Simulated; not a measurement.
# YCl6LiRb2, PBE +U: a self-consistent calculation at fixed positions

Program: an electronic-structure code (development build), plane waves with its own PAW datasets. The cell is a known structure type with other elements put in, then strained and with its atoms displaced. It was generated, and needn't be a real material.

## Input

Lengths are in Å, energies in eV and positions fractional. Keys for the starting density, mixing and convergence are left out.

```yaml
crystal:
  lattice:
    - [0.239142, 5.350228, 5.101752]
    - [5.423979, 0.117691, 5.223203]
    - [5.334014, 5.381714, 0.207656]
  atoms:
    - { symbol: "Y", position: [0.005172, 0.99686, 0.010479] }
    - { symbol: Cl, position: [0.751723, 0.260164, 0.24024] }
    - { symbol: Cl, position: [0.251576, 0.75345, 0.242344] }
    - { symbol: Cl, position: [0.246854, 0.746584, 0.75303] }
    - { symbol: Cl, position: [0.749098, 0.24571, 0.740877] }
    - { symbol: Cl, position: [0.250487, 0.242614, 0.752896] }
    - { symbol: Cl, position: [0.742622, 0.747895, 0.252145] }
    - { symbol: Li, position: [0.495759, 0.497328, 0.502365] }
    - { symbol: Rb, position: [0.240377, 0.270766, 0.246471] }
    - { symbol: Rb, position: [0.746411, 0.754077, 0.7517] }
kpoints:
  mp_grid: { grid: [3, 3, 3], shift: [0.0, 0.5, 0.5] }
magnetization:
  spin_polarized: false
scf:
  occupations: { method: fermi_dirac, width: 0.0716 }
  lower_state_search: "off"
hamiltonian:
  pseudopotentials: { kind: paw }
  xc: pbe
  hubbard:
    projectors: all-electron-ortho-atomic
    sites: [{ species: "Y", l: d, u_eff: 1.72 }]
basis:
  ecutwfc: 420
```

## Result

- Free energy: -17084.7597 eV per cell, -1708.4760 eV per atom (its zero depends on the PAW datasets)
- Energy extrapolated to zero smearing: -17084.7597 eV per cell
- Valence electrons: 74
- k-points at the start of the run: 14
- Spin: not polarised

Electrons near each atom are the smooth valence density's integral over a sphere (radii in Å: Y 1.40, Cl 1.28, Li 1.40, Rb 1.40). The spheres may overlap, only waves up to 11 Å⁻¹ are summed, and the values aren't ionic charges.

| Atom | Electrons |
|---|---|
| Y 1 | 8.86 |
| Cl 2 | 6.26 |
| Cl 3 | 6.27 |
| Cl 4 | 6.25 |
| Cl 5 | 6.23 |
| Cl 6 | 6.29 |
| Cl 7 | 6.27 |
| Li 8 | 2.56 |
| Rb 9 | 7.43 |
| Rb 10 | 7.43 |

Eigenvalues of the Hubbard occupation matrices (for one spin):

- Y 1 4d: 0.12 0.13 0.13 0.23 0.25

Long-wave Fourier components of the smooth valence density, as its integral over the cell times exp(-iG·r), in electrons:

| h k l | d, Å | Re | Im |
|---|---|---|---|
| 1 1 1 | 6.228 | 5.67 | -0.69 |
| 0 1 0 | 6.048 | 5.41 | 0.20 |
| 0 0 1 | 5.898 | 6.78 | -0.47 |
| 1 0 0 | 5.856 | 6.14 | -0.29 |
| 1 0 1 | 5.305 | 8.51 | -1.64 |
| 0 1 1 | 5.250 | 8.49 | 1.39 |
| 1 1 0 | 5.051 | 8.37 | -0.30 |
| 1 1 2 | 3.784 | 9.77 | -2.25 |
| 1 2 1 | 3.761 | 9.62 | -1.40 |
| 2 1 1 | 3.686 | 9.60 | -1.43 |
| 1 -1 0 | 3.681 | 9.51 | 0.64 |
| 0 1 -1 | 3.630 | 9.43 | -0.58 |
| 1 0 -1 | 3.530 | 9.35 | -0.02 |
| 1 2 2 | 3.245 | 2.93 | -0.78 |

This state isn't known to be the ground state.
